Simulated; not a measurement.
# Rh2Bi4, a composed functional: a self-consistent calculation at fixed positions

Program: an electronic-structure code (development build), plane waves with its own PAW datasets. The cell is a known structure type with other elements put in, at an estimated volume. It was generated, and needn't be a real material.

## Input

Lengths are in Å, energies in eV and positions fractional. Keys for the starting density, mixing and convergence are left out.

```yaml
crystal:
  lattice:
    - [-3.48635416, 3.48635416, 2.96784453]
    - [3.48635416, -3.48635416, 2.96784453]
    - [3.48635416, 3.48635416, -2.96784453]
  atoms:
    - { symbol: Rh, position: [0.25, 0.25, 0.0], spin: 1.0 }
    - { symbol: Rh, position: [0.75, 0.75, 0.0], spin: 1.0 }
    - { symbol: Bi, position: [0.6636, 0.1636, 0.8272] }
    - { symbol: Bi, position: [0.1636, 0.3364, 0.5] }
    - { symbol: Bi, position: [0.3364, 0.8364, 0.1728] }
    - { symbol: Bi, position: [0.8364, 0.6636, 0.5] }
kpoints:
  mp_grid: { grid: [2, 2, 2], shift: [0, 0, 0] }
magnetization:
  spin_polarized: true
scf:
  occupations: { method: fermi_dirac }
hamiltonian:
  pseudopotentials: { kind: paw }
  xc:
    exchange: pbe
    correlation: pbe
    exx: { coeff: 0.308, omega: 0.34 }
basis:
  ecutwfc: 420
```

## Result

The hybrid ran on the mesh above. Its free energy and density were then corrected to a 4×4×4 mesh, by adding the change that a PBE run showed between the two meshes.

- Free energy: -62416.0080 eV per cell, -10402.6680 eV per atom (its zero depends on the PAW datasets)
- Valence electrons: 94
- k-points at the start of the run: 4
- Spin: collinear
- Total spin moment of the cell: about 0.6 μB

Electrons near each atom are the smooth valence density's integral over a sphere (radii in Å: Rh 1.40, Bi 1.40). The spheres may overlap, only waves up to 11 Å⁻¹ are summed, and the values aren't ionic charges. The spin moments are the program's own, from other spheres that don't overlap.

| Atom | Electrons | Spin moment, μB |
|---|---|---|
| Rh 1 | 16.18 | 0.26 |
| Rh 2 | 16.18 | 0.26 |
| Bi 3 | 12.75 | 0.01 |
| Bi 4 | 12.75 | 0.01 |
| Bi 5 | 12.75 | 0.01 |
| Bi 6 | 12.75 | 0.01 |

Long-wave Fourier components of the smooth valence density, as its integral over the cell times exp(-iG·r), in electrons:

| h k l | d, Å | Re | Im |
|---|---|---|---|
| 0 0 1 | 4.930 | 16.3 | 0.00 |
| 1 -1 0 | 4.930 | 16.3 | 0.00 |
| 1 -1 1 | 3.486 | 7.17 | 0.00 |
| 1 -1 -1 | 3.486 | 7.17 | 0.00 |
| 1 1 -1 | 2.968 | 9.70 | 0.00 |
| 0 1 1 | 2.760 | 21.7 | 0.00 |
| 0 1 -2 | 2.760 | -21.7 | 0.00 |
| 1 0 1 | 2.760 | -21.7 | 0.00 |
| 1 0 -2 | 2.760 | 21.7 | 0.00 |
| 1 -2 0 | 2.760 | -21.7 | 0.00 |
| 1 -2 1 | 2.760 | 21.7 | 0.00 |
| 2 -1 0 | 2.760 | 21.7 | 0.00 |
| 2 -1 -1 | 2.760 | -21.7 | 0.00 |
| 0 2 -1 | 2.543 | -25.3 | 0.00 |

This state isn't known to be the ground state.
